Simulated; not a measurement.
# Sr2Cd4, r2SCAN: a self-consistent calculation at fixed positions

Program: an electronic-structure code (development build), plane waves with its own PAW datasets. The cell matches entry 1524728 of the Crystallography Open Database, at 1.035 times its volume per atom.

## Input

Lengths are in Å, energies in eV and positions fractional. Keys for the starting density, mixing and convergence are left out.

```yaml
crystal:
  lattice:
    - [-2.551981, 4.049993, 4.274037]
    - [5.103962, 0.0, 0.0]
    - [2.551981, 4.049993, -4.274037]
  atoms:
    - { symbol: Sr, position: [0.3, 0.05, 0.2] }
    - { symbol: Sr, position: [0.7, 0.95, 0.8] }
    - { symbol: Cd, position: [0.89, 0.335, 0.22] }
    - { symbol: Cd, position: [0.28, 0.335, 0.61] }
    - { symbol: Cd, position: [0.11, 0.665, 0.78] }
    - { symbol: Cd, position: [0.72, 0.665, 0.39] }
kpoints:
  mp_grid: { grid: [3, 4, 3], shift: [0.5, 0.5, 0.5] }
magnetization:
  spin_polarized: false
scf:
  occupations: { method: fermi_dirac, width: 0.0989 }
  lower_state_search: "off"
hamiltonian:
  pseudopotentials: { kind: paw }
  xc: r2scan
basis:
  ecutwfc: 500
```

## Result

- Free energy: -40185.2645 eV per cell, -6697.5441 eV per atom (its zero depends on the PAW datasets)
- Energy extrapolated to zero smearing: -40185.1954 eV per cell
- Valence electrons: 100
- k-points at the start of the run: 12
- Spin: not polarised

Electrons near each atom are the smooth valence density's integral over a sphere (radii in Å: Sr 1.40, Cd 1.40). The spheres may overlap, only waves up to 11 Å⁻¹ are summed, and the values aren't ionic charges.

| Atom | Electrons |
|---|---|
| Sr 1 | 7.98 |
| Sr 2 | 7.98 |
| Cd 3 | 18.76 |
| Cd 4 | 18.76 |
| Cd 5 | 18.76 |
| Cd 6 | 18.76 |

Long-wave Fourier components of the smooth valence density, as its integral over the cell times exp(-iG·r), in electrons:

| h k l | d, Å | Re | Im |
|---|---|---|---|
| 1 0 0 | 5.880 | 16.1 | 0.00 |
| 0 0 1 | 5.880 | -16.1 | 0.00 |
| 0 1 0 | 4.382 | -21.0 | 0.00 |
| 1 -1 -1 | 4.382 | -21.0 | 0.00 |
| 1 0 -1 | 4.274 | -20.9 | 0.00 |
| 1 0 1 | 4.050 | 36.7 | 0.00 |
| 0 1 -1 | 3.038 | 21.5 | 0.00 |
| 1 1 0 | 3.038 | -21.5 | 0.00 |
| 1 -1 -2 | 3.038 | 21.5 | 0.00 |
| 2 -1 -1 | 3.038 | -21.5 | 0.00 |
| 0 1 2 | 2.974 | -29.6 | 0.00 |
| 1 1 1 | 2.974 | -29.6 | 0.00 |
| 1 -1 1 | 2.974 | -29.6 | 0.00 |
| 2 -1 0 | 2.974 | -29.6 | 0.00 |

This state isn't known to be the ground state.
